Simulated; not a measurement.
# Rb2CrI4, r2SCAN: a self-consistent calculation at fixed positions

Program: an electronic-structure code (development build), plane waves with its own PAW datasets. The cell is a known structure type with other elements put in, then strained and with its atoms displaced. It was generated, and needn't be a real material.

## Input

Lengths are in Å, energies in eV and positions fractional. Keys for the starting density, mixing and convergence are left out.

```yaml
crystal:
  lattice:
    - [0.019125, 5.5221, 0.021349]
    - [5.528045, 0.019125, -0.035941]
    - [2.828695, 2.737877, -8.482995]
  atoms:
    - { symbol: Rb, position: [0.361014, 0.3383, 0.283487] }
    - { symbol: Rb, position: [0.624343, 0.643152, 0.721637] }
    - { symbol: Cr, position: [0.000269, 0.000322, 0.001945] }
    - { symbol: I, position: [0.651807, 0.169338, 0.683433] }
    - { symbol: I, position: [0.143028, 0.661946, 0.684809] }
    - { symbol: I, position: [0.344131, 0.836278, 0.303024] }
    - { symbol: I, position: [0.83508, 0.350955, 0.310303] }
kpoints:
  mp_grid: { grid: [4, 4, 2], shift: [0.0, 0.5, 0.5] }
magnetization:
  spin_polarized: false
scf:
  occupations: { method: fermi_dirac }
  lower_state_search: "off"
hamiltonian:
  pseudopotentials: { kind: paw }
  xc: r2scan
basis:
  ecutwfc: 500
```

## Result

- Free energy: -40042.5457 eV per cell, -5720.3637 eV per atom (its zero depends on the PAW datasets)
- Energy extrapolated to zero smearing: -40042.4739 eV per cell
- Valence electrons: 100
- k-points at the start of the run: 16
- Spin: not polarised

Electrons near each atom are the smooth valence density's integral over a sphere (radii in Å: Rb 1.40, Cr 1.40, I 1.40). The spheres may overlap, only waves up to 11 Å⁻¹ are summed, and the values aren't ionic charges.

| Atom | Electrons |
|---|---|
| Rb 1 | 7.82 |
| Rb 2 | 7.81 |
| Cr 3 | 12.41 |
| I 4 | 15.24 |
| I 5 | 15.22 |
| I 6 | 15.24 |
| I 7 | 15.23 |

Long-wave Fourier components of the smooth valence density, as its integral over the cell times exp(-iG·r), in electrons:

| h k l | d, Å | Re | Im |
|---|---|---|---|
| 0 0 1 | 8.475 | -13.9 | -0.78 |
| 0 1 1 | 5.276 | 4.59 | 0.27 |
| 1 0 0 | 5.262 | 2.70 | 0.45 |
| 1 0 1 | 5.238 | 3.44 | 0.02 |
| 0 1 0 | 5.235 | 2.50 | -0.07 |
| 0 0 2 | 4.237 | -37.2 | -2.12 |
| 0 1 2 | 3.977 | 20.8 | -1.88 |
| 1 0 -1 | 3.965 | 20.2 | -1.29 |
| 1 0 2 | 3.934 | 20.6 | -0.19 |
| 0 1 -1 | 3.926 | 20.5 | 0.99 |
| 1 1 1 | 3.920 | -27.7 | -1.22 |
| 1 -1 0 | 3.893 | -27.5 | -3.55 |
| 1 1 2 | 3.563 | 24.6 | 0.69 |
| 1 -1 -1 | 3.558 | 24.8 | 0.85 |

This state isn't known to be the ground state.
